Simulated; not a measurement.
# Ga6Nd2, PBE +U: a self-consistent calculation at fixed positions

Program: an electronic-structure code (development build), plane waves with its own PAW datasets. The cell matches entry 1522433 of the Crystallography Open Database, at 0.971 times its volume per atom.

## Input

Lengths are in Å, energies in eV and positions fractional. Keys for the starting density, mixing and convergence are left out.

```yaml
crystal:
  lattice:
    - [4.62994565, 4.62994565, 0.0]
    - [4.62994565, -4.62994565, 0.0]
    - [0.0, 0.0, 4.62994565]
  atoms:
    - { symbol: Ga, position: [0.25, 0.75, 0.5] }
    - { symbol: Ga, position: [0.75, 0.25, 0.5] }
    - { symbol: Ga, position: [0.25, 0.25, 0.5] }
    - { symbol: Ga, position: [0.75, 0.75, 0.5] }
    - { symbol: Ga, position: [0.0, 0.5, 0.0] }
    - { symbol: Ga, position: [0.5, 0.0, 0.0] }
    - { symbol: Nd, position: [0.0, 0.0, 0.0], spin: 3.0 }
    - { symbol: Nd, position: [0.5, 0.5, 0.0], spin: 3.0 }
kpoints:
  mp_grid: { grid: [3, 3, 4], shift: [0.5, 0.5, 0.5] }
magnetization:
  spin_polarized: true
scf:
  occupations: { method: methfessel_paxton, width: 0.0102 }
  lower_state_search: full
hamiltonian:
  pseudopotentials: { kind: paw }
  xc: pbe
  hubbard: { projectors: atomic, sites: [{ species: Nd, l: f, u_eff: 4.06 }] }
basis:
  ecutwfc: 420
```

## Result

- Free energy: -37361.9867 eV per cell, -4670.2483 eV per atom (its zero depends on the PAW datasets)
- Energy extrapolated to zero smearing: -37361.9867 eV per cell
- Valence electrons: 106
- k-points at the start of the run: 18 (the crystal's symmetry wasn't imposed)
- Spin: collinear
- Total spin moment of the cell: about 0.0 μB

Electrons near each atom are the smooth valence density's integral over a sphere (radii in Å: Ga 1.40, Nd 1.40). The spheres may overlap, only waves up to 11 Å⁻¹ are summed, and the values aren't ionic charges. The spin moments are the program's own, from other spheres that don't overlap.

| Atom | Electrons | Spin moment, μB |
|---|---|---|
| Ga 1 | 11.70 | 0.00 |
| Ga 2 | 11.70 | 0.00 |
| Ga 3 | 11.70 | 0.00 |
| Ga 4 | 11.70 | 0.00 |
| Ga 5 | 11.69 | 0.00 |
| Ga 6 | 11.69 | 0.00 |
| Nd 7 | 11.40 | -3.09 |
| Nd 8 | 11.40 | 3.09 |

Long-wave Fourier components of the smooth valence density, as its integral over the cell times exp(-iG·r), in electrons:

| h k l | d, Å | Re | Im |
|---|---|---|---|
| 1 1 0 | 4.630 | -2.28 | 0.00 |
| 0 0 1 | 4.630 | -2.33 | 0.00 |
| 1 -1 0 | 4.630 | -2.27 | 0.00 |
| 1 1 1 | 3.274 | -4.76 | 0.00 |
| 1 1 -1 | 3.274 | -4.76 | 0.00 |
| 2 0 0 | 3.274 | -4.78 | 0.00 |
| 0 2 0 | 3.274 | -4.78 | 0.00 |
| 1 -1 1 | 3.274 | -4.76 | 0.00 |
| 1 -1 -1 | 3.274 | -4.76 | 0.00 |
| 2 0 1 | 2.673 | 61.6 | 0.00 |
| 2 0 -1 | 2.673 | 61.6 | 0.00 |
| 0 2 1 | 2.673 | 61.6 | 0.00 |
| 0 2 -1 | 2.673 | 61.6 | 0.00 |
| 2 2 0 | 2.315 | 54.8 | 0.00 |

This state isn't known to be the ground state. An open f shell has many self-consistent states, and a run often ends in a higher one.
